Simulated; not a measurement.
# Rh4Ge4, a composed functional: a self-consistent calculation at fixed positions

Program: an electronic-structure code (development build), plane waves with its own PAW datasets. The cell is a known structure type with other elements put in, at an estimated volume. It was generated, and needn't be a real material.

## Input

Lengths are in Å, energies in eV and positions fractional. Keys for the starting density, mixing and convergence are left out.

```yaml
crystal:
  lattice:
    - [4.773377, 0.0, 0.0]
    - [0.0, 4.752569, 0.0]
    - [2.25618, 0.0, 5.179354]
  atoms:
    - { symbol: Rh, position: [0.2, 0.8501, 0.1006] }
    - { symbol: Rh, position: [0.3, 0.3501, 0.3994] }
    - { symbol: Rh, position: [0.8, 0.1499, 0.8994] }
    - { symbol: Rh, position: [0.7, 0.6499, 0.6006] }
    - { symbol: Ge, position: [0.197, 0.862, 0.606] }
    - { symbol: Ge, position: [0.303, 0.362, 0.894] }
    - { symbol: Ge, position: [0.803, 0.138, 0.394] }
    - { symbol: Ge, position: [0.697, 0.638, 0.106] }
kpoints:
  mp_grid: { grid: [4, 4, 4], shift: [0.5, 0.0, 0.5] }
magnetization:
  spin_polarized: false
scf:
  occupations: { method: fermi_dirac }
  lower_state_search: "off"
hamiltonian:
  pseudopotentials: { kind: paw }
  xc: { exchange: rpw86, correlation: none }
basis:
  ecutwfc: 420
```

## Result

- Free energy: -42660.1612 eV per cell, -5332.5201 eV per atom (its zero depends on the PAW datasets)
- Energy extrapolated to zero smearing: -42660.1218 eV per cell
- Valence electrons: 124
- k-points at the start of the run: 24
- Spin: not polarised

Electrons near each atom are the smooth valence density's integral over a sphere (radii in Å: Rh 1.40, Ge 1.40). The spheres may overlap, only waves up to 11 Å⁻¹ are summed, and the values aren't ionic charges.

| Atom | Electrons |
|---|---|
| Rh 1 | 16.46 |
| Rh 2 | 16.46 |
| Rh 3 | 16.46 |
| Rh 4 | 16.46 |
| Ge 5 | 13.25 |
| Ge 6 | 13.25 |
| Ge 7 | 13.25 |
| Ge 8 | 13.25 |

Long-wave Fourier components of the smooth valence density, as the integral over the cell of the density times exp(-iG·r), in electrons:

| h k l | d, Å | Re | Im |
|---|---|---|---|
| 1 0 1 | 4.293 | -1.90 | 0.00 |
| 0 1 1 | 3.502 | 1.55 | 0.00 |
| 0 1 -1 | 3.502 | 1.55 | 0.00 |
| 1 1 0 | 3.219 | 16.8 | 0.00 |
| 1 -1 0 | 3.219 | 16.8 | 0.00 |
| 1 1 1 | 3.186 | 5.88 | 0.00 |
| 1 -1 1 | 3.186 | -5.88 | 0.00 |
| 1 0 -1 | 2.831 | 1.75 | 0.00 |
| 0 0 2 | 2.590 | 19.6 | 0.00 |
| 1 1 -1 | 2.433 | 2.45 | 0.00 |
| 1 -1 -1 | 2.433 | -2.45 | 0.00 |
| 1 1 2 | 2.390 | -34.5 | 0.00 |
| 1 -1 2 | 2.390 | -34.5 | 0.00 |
| 0 2 0 | 2.376 | -15.9 | 0.00 |

This state isn't known to be the ground state.
